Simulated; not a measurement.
# OsO2K2Cl4, a composed functional: a self-consistent calculation at fixed positions

Program: an electronic-structure code (development build), plane waves with its own PAW datasets. The cell is disordered. It was generated, and needn't be a real material.

## Input

Lengths are in Å, energies in eV and positions fractional. Keys for the starting density, mixing and convergence are left out.

```yaml
crystal:
  lattice:
    - [6.64411, -0.744302, -0.306107]
    - [-0.727237, 6.942645, -0.970336]
    - [0.95809, -1.177183, 5.041761]
  atoms:
    - { symbol: Os, position: [0.528083, 0.805382, 0.708064] }
    - { symbol: O, position: [0.88325, 0.288341, 0.753392] }
    - { symbol: O, position: [0.39678, 0.530289, 0.261886] }
    - { symbol: K, position: [0.645041, 0.23909, 0.294439] }
    - { symbol: K, position: [0.862275, 0.729908, 0.102433] }
    - { symbol: Cl, position: [0.335824, 0.442437, 0.816596] }
    - { symbol: Cl, position: [0.139161, 0.290269, 0.392553] }
    - { symbol: Cl, position: [0.235436, 0.062052, 0.766644] }
    - { symbol: Cl, position: [0.125062, 0.675642, 0.523151] }
kpoints:
  mp_grid: { grid: [3, 3, 4], shift: [0.5, 0.5, 0.0] }
magnetization:
  spin_polarized: false
scf:
  occupations: { method: fermi_dirac }
  lower_state_search: "off"
hamiltonian:
  pseudopotentials: { kind: paw }
  xc:
    exchange: { pbe: { weight: 1.0, kappa: 0.572, mu: 0.1469 } }
    correlation: pbe
basis:
  ecutwfc: 420
```

## Result

- Free energy: -19661.5378 eV per cell, -2184.6153 eV per atom (its zero depends on the PAW datasets)
- Energy extrapolated to zero smearing: -19661.3144 eV per cell
- Valence electrons: 74
- k-points at the start of the run: 19
- Spin: not polarised

Electrons near each atom are the smooth valence density's integral over a sphere (radii in Å: Os 1.40, O 0.95, K 1.40, Cl 1.28). The spheres may overlap, only waves up to 11 Å⁻¹ are summed, and the values aren't ionic charges.

| Atom | Electrons |
|---|---|
| Os 1 | 14.16 |
| O 2 | 5.26 |
| O 3 | 5.28 |
| K 4 | 7.80 |
| K 5 | 7.81 |
| Cl 6 | 6.01 |
| Cl 7 | 5.99 |
| Cl 8 | 6.03 |
| Cl 9 | 6.07 |

Long-wave Fourier components of the smooth valence density, as its integral over the cell times exp(-iG·r), in electrons:

| h k l | d, Å | Re | Im |
|---|---|---|---|
| 1 0 0 | 6.521 | -8.09 | -5.35 |
| 0 1 0 | 6.462 | -6.89 | 3.70 |
| 1 -1 0 | 5.005 | 0.53 | 11.8 |
| 0 0 1 | 4.868 | -6.68 | 9.27 |
| 0 1 -1 | 4.772 | 7.94 | -6.61 |
| 1 -1 1 | 4.304 | -3.06 | -10.8 |
| 1 1 0 | 4.263 | -2.71 | -2.16 |
| 1 0 1 | 4.090 | 6.74 | 1.26 |
| 1 0 -1 | 3.736 | -4.07 | 10.2 |
| 1 1 -1 | 3.516 | -21.1 | 8.36 |
| 0 1 1 | 3.364 | -5.60 | 9.46 |
| 0 2 -1 | 3.270 | 14.6 | 0.11 |
| 2 0 0 | 3.260 | 2.60 | 0.87 |
| 0 2 0 | 3.231 | -18.0 | 3.07 |

This state isn't known to be the ground state.
